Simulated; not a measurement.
# I4Au4, r2SCAN: a self-consistent calculation at fixed positions

Program: an electronic-structure code (development build), plane waves with its own PAW datasets. The cell is a crystal's, with a point defect. It was generated, and needn't be a real material.

## Input

Lengths are in Å, energies in eV and positions fractional. Keys for the starting density, mixing and convergence are left out.

```yaml
crystal:
  lattice:
    - [4.329166, -0.000208, 0.000211]
    - [-0.000208, 4.32869, -0.000361]
    - [0.000666, -0.001139, 13.66309]
  atoms:
    - { symbol: I, position: [0.999773, 0.998096, 0.991414] }
    - { symbol: Au, position: [0.526804, 0.996382, 0.477283] }
    - { symbol: Au, position: [0.502927, 0.491919, 0.995566] }
    - { symbol: Au, position: [0.005658, 0.493921, 0.499614] }
    - { symbol: I, position: [0.298387, 0.255597, 0.150697] }
    - { symbol: Au, position: [0.165974, 0.289196, 0.646064] }
    - { symbol: I, position: [0.714645, 0.766516, 0.346832] }
    - { symbol: I, position: [0.76348, 0.709612, 0.84652] }
kpoints:
  mp_grid: { grid: [4, 4, 2], shift: [0.0, 0.0, 0.0] }
magnetization:
  spin_polarized: false
scf:
  occupations: { method: fermi_dirac, width: 0.0187 }
  lower_state_search: "off"
hamiltonian:
  pseudopotentials: { kind: paw }
  xc: r2scan
basis:
  ecutwfc: 500
```

## Result

- Free energy: -82760.3470 eV per cell, -10345.0434 eV per atom (its zero depends on the PAW datasets)
- Energy extrapolated to zero smearing: -82760.3470 eV per cell
- Valence electrons: 144
- k-points at the start of the run: 20
- Spin: not polarised

Electrons near each atom are the smooth valence density's integral over a sphere (radii in Å: I 1.40, Au 1.40). The spheres may overlap, only waves up to 11 Å⁻¹ are summed, and the values aren't ionic charges.

| Atom | Electrons |
|---|---|
| I 1 | 15.22 |
| Au 2 | 18.07 |
| Au 3 | 18.03 |
| Au 4 | 17.99 |
| I 5 | 15.19 |
| Au 6 | 17.90 |
| I 7 | 15.45 |
| I 8 | 15.25 |

Long-wave Fourier components of the smooth valence density, as its integral over the cell times exp(-iG·r), in electrons:

| h k l | d, Å | Re | Im |
|---|---|---|---|
| 0 0 1 | 13.663 | -3.57 | 0.04 |
| 0 0 2 | 6.832 | 46.0 | 4.83 |
| 0 0 3 | 4.554 | 0.64 | -1.17 |
| 1 0 0 | 4.329 | 0.09 | 2.46 |
| 0 1 0 | 4.329 | -8.07 | -2.87 |
| 1 0 1 | 4.127 | -6.56 | 13.4 |
| 1 0 -1 | 4.127 | -7.27 | -15.1 |
| 0 1 -1 | 4.127 | -3.80 | 8.58 |
| 0 1 1 | 4.126 | -1.14 | -7.24 |
| 1 0 2 | 3.657 | -45.4 | -7.53 |
| 0 1 -2 | 3.657 | 44.4 | -7.94 |
| 1 0 -2 | 3.657 | 42.8 | 8.56 |
| 0 1 2 | 3.656 | -46.2 | 4.65 |
| 0 0 4 | 3.416 | 10.4 | 9.68 |

This state isn't known to be the ground state.
